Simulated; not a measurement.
# Ru2V2O8, BLYP with spin-orbit coupling: a self-consistent calculation at fixed positions

Program: an electronic-structure code (development build), plane waves with its own PAW datasets. The cell is a known structure type with other elements put in, at an estimated volume. It was generated, and needn't be a real material.

## Input

Lengths are in Å, energies in eV and positions fractional. Keys for the starting density, mixing and convergence are left out.

```yaml
crystal:
  lattice:
    - [0.0, 4.987725, 0.0]
    - [4.987725, 0.0, 0.0]
    - [2.493863, 2.493863, -5.776033]
  atoms:
    - { symbol: Ru, position: [0.0, 0.0, 0.0] }
    - { symbol: Ru, position: [0.75, 0.25, 0.5] }
    - { symbol: V, position: [0.5, 0.5, 0.0] }
    - { symbol: V, position: [0.25, 0.75, 0.5] }
    - { symbol: O, position: [0.19, 0.317, 0.854] }
    - { symbol: O, position: [0.067, 0.206, 0.354] }
    - { symbol: O, position: [0.956, 0.829, 0.854] }
    - { symbol: O, position: [0.579, 0.44, 0.354] }
    - { symbol: O, position: [0.56, 0.933, 0.646] }
    - { symbol: O, position: [0.683, 0.044, 0.146] }
    - { symbol: O, position: [0.794, 0.421, 0.646] }
    - { symbol: O, position: [0.171, 0.81, 0.146] }
kpoints:
  mp_grid: { grid: [4, 4, 3], shift: [0.5, 0.5, 0.0] }
magnetization:
  noncollinear: true
  spin_orbit: true
scf:
  occupations: { method: gaussian, width: 0.0392 }
hamiltonian:
  pseudopotentials: { kind: paw_fr }
  xc: blyp
basis:
  ecutwfc: 420
```

## Result

- Free energy: -22162.0275 eV per cell, -1846.8356 eV per atom (its zero depends on the PAW datasets)
- Energy extrapolated to zero smearing: -22162.0214 eV per cell
- Valence electrons: 106
- k-points at the start of the run: 24
- Spin: spinor wavefunctions, with every site's spin moment under 0.01 μB

Electrons near each atom are the smooth valence density's integral over a sphere (radii in Å: Ru 1.40, V 1.40, O 0.95). The spheres may overlap, only waves up to 11 Å⁻¹ are summed, and the values aren't ionic charges.

| Atom | Electrons |
|---|---|
| Ru 1 | 19.34 |
| Ru 2 | 19.34 |
| V 3 | 11.54 |
| V 4 | 11.54 |
| O 5 | 5.97 |
| O 6 | 5.97 |
| O 7 | 5.97 |
| O 8 | 5.97 |
| O 9 | 5.97 |
| O 10 | 5.97 |
| O 11 | 5.97 |
| O 12 | 5.97 |

Long-wave Fourier components of the smooth valence density, as its integral over the cell times exp(-iG·r), in electrons:

| h k l | d, Å | Re | Im |
|---|---|---|---|
| 0 1 0 | 4.579 | 6.08 | -6.08 |
| 0 1 1 | 4.579 | 6.08 | 6.08 |
| 1 0 0 | 4.579 | 6.08 | 6.08 |
| 1 0 1 | 4.579 | 6.08 | -6.08 |
| 0 1 2 | 3.048 | 8.69 | -8.69 |
| 0 1 -1 | 3.048 | 8.69 | 8.69 |
| 1 0 2 | 3.048 | 8.69 | 8.69 |
| 1 0 -1 | 3.048 | 8.69 | -8.69 |
| 1 1 0 | 3.010 | 36.0 | 0.00 |
| 1 1 2 | 3.010 | 36.0 | 0.00 |
| 1 -1 1 | 3.010 | 36.0 | 0.00 |
| 1 -1 -1 | 3.010 | 36.0 | 0.00 |
| 0 0 2 | 2.888 | 25.4 | 0.00 |
| 0 2 1 | 2.494 | 16.2 | 0.00 |

A later search on this cell and these settings reached a lower state, so the state above isn't the ground state.
